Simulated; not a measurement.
# CoF3Tl, r2SCAN: a self-consistent calculation at fixed positions

Program: an electronic-structure code (development build), plane waves with its own PAW datasets. The cell is a known structure type with other elements put in, at an estimated volume. It was generated, and needn't be a real material.

## Input

Lengths are in Å, energies in eV and positions fractional. Keys for the starting density, mixing and convergence are left out.

```yaml
crystal:
  lattice:
    - [4.15007382, 0.0, 0.0]
    - [0.0, 4.15007382, 0.0]
    - [0.0, 0.0, 4.15007382]
  atoms:
    - { symbol: Co, position: [0.0, 0.0, 0.0], spin: 3.0 }
    - { symbol: F, position: [0.5, 0.0, 0.0] }
    - { symbol: F, position: [0.0, 0.5, 0.0] }
    - { symbol: F, position: [0.0, 0.0, 0.5] }
    - { symbol: Tl, position: [0.5, 0.5, 0.5] }
kpoints:
  mp_grid: { grid: [4, 4, 4], shift: [0.0, 0.0, 0.0] }
magnetization:
  spin_polarized: true
scf:
  occupations: { method: fermi_dirac }
hamiltonian:
  pseudopotentials: { kind: paw }
  xc: r2scan
basis:
  ecutwfc: 500
```

## Result

- Free energy: -19021.3206 eV per cell, -3804.2641 eV per atom (its zero depends on the PAW datasets)
- Energy extrapolated to zero smearing: -19021.3204 eV per cell
- Valence electrons: 51
- k-points at the start of the run: 36 (the crystal's symmetry wasn't imposed)
- Spin: collinear
- Total spin moment of the cell: about 3.0 μB

Electrons near each atom are the smooth valence density's integral over a sphere (radii in Å: Co 1.39, F 0.96, Tl 1.40). The spheres may overlap, only waves up to 11 Å⁻¹ are summed, and the values aren't ionic charges. The spin moments are the program's own, from other spheres that don't overlap.

| Atom | Electrons | Spin moment, μB |
|---|---|---|
| Co 1 | 16.19 | 2.65 |
| F 2 | 6.73 | 0.06 |
| F 3 | 6.73 | 0.06 |
| F 4 | 6.73 | 0.06 |
| Tl 5 | 11.14 | 0.00 |

Long-wave Fourier components of the smooth valence density, as its integral over the cell times exp(-iG·r), in electrons:

| h k l | d, Å | Re | Im |
|---|---|---|---|
| 0 0 1 | 4.150 | 11.2 | 0.00 |
| 0 1 0 | 4.150 | 11.2 | 0.00 |
| 1 0 0 | 4.150 | 11.2 | 0.00 |
| 0 1 1 | 2.934 | 13.6 | 0.00 |
| 0 1 -1 | 2.934 | 13.6 | 0.00 |
| 1 0 1 | 2.934 | 13.6 | 0.00 |
| 1 0 -1 | 2.934 | 13.6 | 0.00 |
| 1 1 0 | 2.934 | 13.6 | 0.00 |
| 1 -1 0 | 2.934 | 13.6 | 0.00 |
| 1 1 1 | 2.396 | -8.55 | 0.00 |
| 1 1 -1 | 2.396 | -8.55 | 0.00 |
| 1 -1 1 | 2.396 | -8.52 | 0.00 |
| 1 -1 -1 | 2.396 | -8.55 | 0.00 |
| 0 0 2 | 2.075 | 26.6 | 0.00 |

This state isn't known to be the ground state.
